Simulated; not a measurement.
# Rb2CoF6Na, PBE: a self-consistent calculation at fixed positions

Program: an electronic-structure code (development build), plane waves with its own PAW datasets. The cell is a known structure type with other elements put in, at an estimated volume. It was generated, and needn't be a real material.

## Input

Lengths are in Å, energies in eV and positions fractional. Keys for the starting density, mixing and convergence are left out.

```yaml
crystal:
  lattice:
    - [0.0, 4.361196, 4.361196]
    - [4.361196, 0.0, 4.361196]
    - [4.361196, 4.361196, 0.0]
  atoms:
    - { symbol: Rb, position: [0.25, 0.25, 0.25] }
    - { symbol: Rb, position: [0.75, 0.75, 0.75] }
    - { symbol: Co, position: [0.0, 0.0, 0.0] }
    - { symbol: F, position: [0.7769, 0.2231, 0.2231] }
    - { symbol: F, position: [0.2231, 0.7769, 0.2231] }
    - { symbol: F, position: [0.2231, 0.7769, 0.7769] }
    - { symbol: F, position: [0.7769, 0.2231, 0.7769] }
    - { symbol: F, position: [0.2231, 0.2231, 0.7769] }
    - { symbol: F, position: [0.7769, 0.7769, 0.2231] }
    - { symbol: Na, position: [0.5, 0.5, 0.5] }
kpoints:
  mp_grid: { grid: [4, 4, 4], shift: [0.0, 0.0, 0.0] }
magnetization:
  spin_polarized: false
scf:
  occupations: { method: fermi_dirac }
  lower_state_search: "off"
hamiltonian:
  pseudopotentials: { kind: paw }
  xc: pbe
basis:
  ecutwfc: 420
```

## Result

- Free energy: -18005.2911 eV per cell, -1800.5291 eV per atom (its zero depends on the PAW datasets)
- Energy extrapolated to zero smearing: -18005.2870 eV per cell
- Valence electrons: 86
- k-points at the start of the run: 8
- Spin: not polarised

Electrons near each atom are the smooth valence density's integral over a sphere (radii in Å: Rb 1.40, Co 1.39, F 0.96, Na 1.40). The spheres may overlap, only waves up to 11 Å⁻¹ are summed, and the values aren't ionic charges.

| Atom | Electrons |
|---|---|
| Rb 1 | 7.47 |
| Rb 2 | 7.47 |
| Co 3 | 17.09 |
| F 4 | 6.67 |
| F 5 | 6.67 |
| F 6 | 6.67 |
| F 7 | 6.67 |
| F 8 | 6.67 |
| F 9 | 6.67 |
| Na 10 | 8.24 |

Long-wave Fourier components of the smooth valence density, as its integral over the cell times exp(-iG·r), in electrons:

| h k l | d, Å | Re | Im |
|---|---|---|---|
| 0 0 1 | 5.036 | 13.6 | 0.00 |
| 0 1 0 | 5.036 | 13.6 | 0.00 |
| 1 0 0 | 5.036 | 13.6 | 0.00 |
| 1 1 1 | 5.036 | 13.6 | 0.00 |
| 0 1 1 | 4.361 | 23.1 | 0.00 |
| 1 0 1 | 4.361 | 23.1 | 0.00 |
| 1 1 0 | 4.361 | 23.1 | 0.00 |
| 0 1 -1 | 3.084 | 17.9 | 0.00 |
| 1 0 -1 | 3.084 | 17.9 | 0.00 |
| 1 1 2 | 3.084 | 17.9 | 0.00 |
| 1 2 1 | 3.084 | 17.9 | 0.00 |
| 1 -1 0 | 3.084 | 17.9 | 0.00 |
| 2 1 1 | 3.084 | 17.9 | 0.00 |
| 0 1 2 | 2.630 | 3.70 | 0.00 |

This state isn't known to be the ground state.
